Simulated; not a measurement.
# Ir9Pr3B6, PBE: a self-consistent calculation at fixed positions

Program: an electronic-structure code (development build), plane waves with its own PAW datasets. The cell is a slab in vacuum. It was generated, and needn't be a real material.

## Input

Lengths are in Å, energies in eV and positions fractional. Keys for the starting density, mixing and convergence are left out.

```yaml
crystal:
  lattice:
    - [5.440686, 0.0, 0.0]
    - [3.082521, -4.940509, 0.0]
    - [0.0, 0.0, 17.91982]
  atoms:
    - { symbol: Ir, position: [0.499873, 0.510775, 0.037308] }
    - { symbol: Ir, position: [0.493009, 0.49977, 0.222048] }
    - { symbol: Ir, position: [0.479358, 0.471081, 0.40075] }
    - { symbol: Ir, position: [0.981454, 0.490347, 0.045139] }
    - { symbol: Ir, position: [0.978512, 0.473316, 0.207378] }
    - { symbol: Ir, position: [0.949407, 0.511207, 0.387183] }
    - { symbol: Ir, position: [0.519806, 0.988863, 0.045065] }
    - { symbol: Ir, position: [0.469161, 0.995694, 0.216967] }
    - { symbol: Ir, position: [0.452391, 0.970718, 0.397725] }
    - { symbol: Pr, position: [0.007497, 0.956886, 0.129057] }
    - { symbol: Pr, position: [0.941569, 0.020692, 0.302599] }
    - { symbol: Pr, position: [0.945044, 0.982839, 0.483392] }
    - { symbol: B, position: [0.323487, 0.346899, 0.126311] }
    - { symbol: B, position: [0.320642, 0.304025, 0.301556] }
    - { symbol: B, position: [0.270196, 0.338645, 0.472902] }
    - { symbol: B, position: [0.662345, 0.659816, 0.128036] }
    - { symbol: B, position: [0.660833, 0.675374, 0.302089] }
    - { symbol: B, position: [0.627866, 0.659241, 0.474691] }
kpoints:
  mp_grid: { grid: [4, 4, 1], shift: [0.5, 0.5, 0.0] }
magnetization:
  spin_polarized: false
scf:
  occupations: { method: fermi_dirac }
  lower_state_search: "off"
hamiltonian:
  pseudopotentials: { kind: paw }
  xc: pbe
basis:
  ecutwfc: 420
```

## Result

- Free energy: -129157.3468 eV per cell, -7175.4082 eV per atom (its zero depends on the PAW datasets)
- Energy extrapolated to zero smearing: -129156.6679 eV per cell
- Valence electrons: 210
- k-points at the start of the run: 8
- Spin: not polarised

Electrons near each atom are the smooth valence density's integral over a sphere (radii in Å: Ir 1.40, Pr 1.40, B 1.15). The spheres may overlap, only waves up to 11 Å⁻¹ are summed, and the values aren't ionic charges.

| Atom | Electrons |
|---|---|
| Ir 1 | 15.88 |
| Ir 2 | 16.18 |
| Ir 3 | 16.17 |
| Ir 4 | 16.10 |
| Ir 5 | 16.39 |
| Ir 6 | 16.42 |
| Ir 7 | 15.90 |
| Ir 8 | 16.23 |
| Ir 9 | 16.23 |
| Pr 10 | 10.46 |
| Pr 11 | 10.52 |
| Pr 12 | 10.39 |
| B 13 | 3.00 |
| B 14 | 2.90 |
| B 15 | 2.74 |
| B 16 | 3.29 |
| B 17 | 3.16 |
| B 18 | 2.86 |

Long-wave Fourier components of the smooth valence density, as the integral over the cell of the density times exp(-iG·r), in electrons:

| h k l | d, Å | Re | Im |
|---|---|---|---|
| 0 0 1 | 17.920 | 8.07 | -126 |
| 0 0 2 | 8.960 | 12.1 | -0.46 |
| 0 0 3 | 5.973 | 8.45 | -44.3 |
| 0 1 0 | 4.941 | -20.8 | 2.33 |
| 1 1 0 | 4.910 | -19.8 | -7.67 |
| 0 1 1 | 4.763 | -10.5 | 13.7 |
| 0 1 -1 | 4.763 | -10.0 | -11.8 |
| 1 1 1 | 4.736 | -17.2 | 11.3 |
| 1 1 -1 | 4.736 | -3.31 | -15.6 |
| 1 0 0 | 4.616 | -20.8 | 5.24 |
| 0 0 4 | 4.480 | 11.7 | 9.30 |
| 1 0 1 | 4.470 | -5.06 | 12.6 |
| 1 0 -1 | 4.470 | -8.32 | -11.3 |
| 0 1 2 | 4.326 | -0.97 | 2.78 |

This state isn't known to be the ground state. Spin polarisation was switched off, and a magnetic state may lie much lower.
